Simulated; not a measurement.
# N8Ta2In2, r2SCAN: a self-consistent calculation at fixed positions

Program: an electronic-structure code (development build), plane waves with its own PAW datasets. The cell is a slab in vacuum. It was generated, and needn't be a real material.

## Input

Lengths are in Å, energies in eV and positions fractional. Keys for the starting density, mixing and convergence are left out.

```yaml
crystal:
  lattice:
    - [5.128911, 0.0, 0.0]
    - [-0.133958, -5.122086, 0.0]
    - [0.0, 0.0, 21.71192916]
  atoms:
    - { symbol: "N", position: [0.233457, 0.600259, 0.39148986] }
    - { symbol: "N", position: [0.747091, 0.901856, 0.39438577] }
    - { symbol: "N", position: [0.781027, 0.402533, 0.59982551] }
    - { symbol: "N", position: [0.262146, 0.109276, 0.60851015] }
    - { symbol: "N", position: [0.294121, 0.050082, 0.46883529] }
    - { symbol: "N", position: [0.765923, 0.451093, 0.473419] }
    - { symbol: "N", position: [0.732931, 0.914047, 0.52667818] }
    - { symbol: "N", position: [0.283329, 0.563008, 0.52800758] }
    - { symbol: Ta, position: [0.510499, 0.265947, 0.55363391] }
    - { symbol: Ta, position: [0.507868, 0.747099, 0.45543944] }
    - { symbol: In, position: [0.024558, 0.245465, 0.41573703] }
    - { symbol: In, position: [0.036652, 0.733085, 0.58866632] }
kpoints:
  mp_grid: { grid: [4, 4, 1], shift: [0.0, 0.0, 0.0] }
magnetization:
  spin_polarized: false
scf:
  occupations: { method: fermi_dirac }
  lower_state_search: "off"
hamiltonian:
  pseudopotentials: { kind: paw }
  xc: r2scan
efield:
  axis: 3
  dipole_correction: true
basis:
  ecutwfc: 500
```

## Result

- Free energy: -34178.7964 eV per cell, -2848.2330 eV per atom (its zero depends on the PAW datasets)
- Energy extrapolated to zero smearing: -34178.5964 eV per cell
- Valence electrons: 92
- k-points at the start of the run: 10
- Spin: not polarised

Electrons near each atom are the smooth valence density's integral over a sphere (radii in Å: N 1.02, Ta 1.40, In 1.40). The spheres may overlap, only waves up to 11 Å⁻¹ are summed, and the values aren't ionic charges.

| Atom | Electrons |
|---|---|
| N 1 | 4.53 |
| N 2 | 4.58 |
| N 3 | 4.81 |
| N 4 | 4.67 |
| N 5 | 4.81 |
| N 6 | 4.69 |
| N 7 | 4.66 |
| N 8 | 4.88 |
| Ta 9 | 11.91 |
| Ta 10 | 11.84 |
| In 11 | 11.58 |
| In 12 | 11.54 |

Long-wave Fourier components of the smooth valence density, as its integral over the cell times exp(-iG·r), in electrons:

| h k l | d, Å | Re | Im |
|---|---|---|---|
| 0 0 1 | 21.712 | -81.5 | 0.75 |
| 0 0 2 | 10.856 | 54.2 | -1.20 |
| 0 0 3 | 7.237 | -20.7 | 1.12 |
| 0 0 4 | 5.428 | -7.37 | -0.48 |
| 1 0 0 | 5.127 | -0.70 | -2.67 |
| 0 1 0 | 5.122 | -2.41 | 1.02 |
| 1 0 1 | 4.990 | 3.15 | 1.50 |
| 1 0 -1 | 4.990 | 2.22 | 2.32 |
| 0 1 1 | 4.985 | 3.14 | -2.14 |
| 0 1 -1 | 4.985 | 1.38 | 0.08 |
| 1 0 2 | 4.636 | -8.29 | 0.77 |
| 1 0 -2 | 4.636 | -7.12 | -0.83 |
| 0 1 2 | 4.632 | -3.04 | 3.26 |
| 0 1 -2 | 4.632 | -0.62 | -1.03 |

This state isn't known to be the ground state.
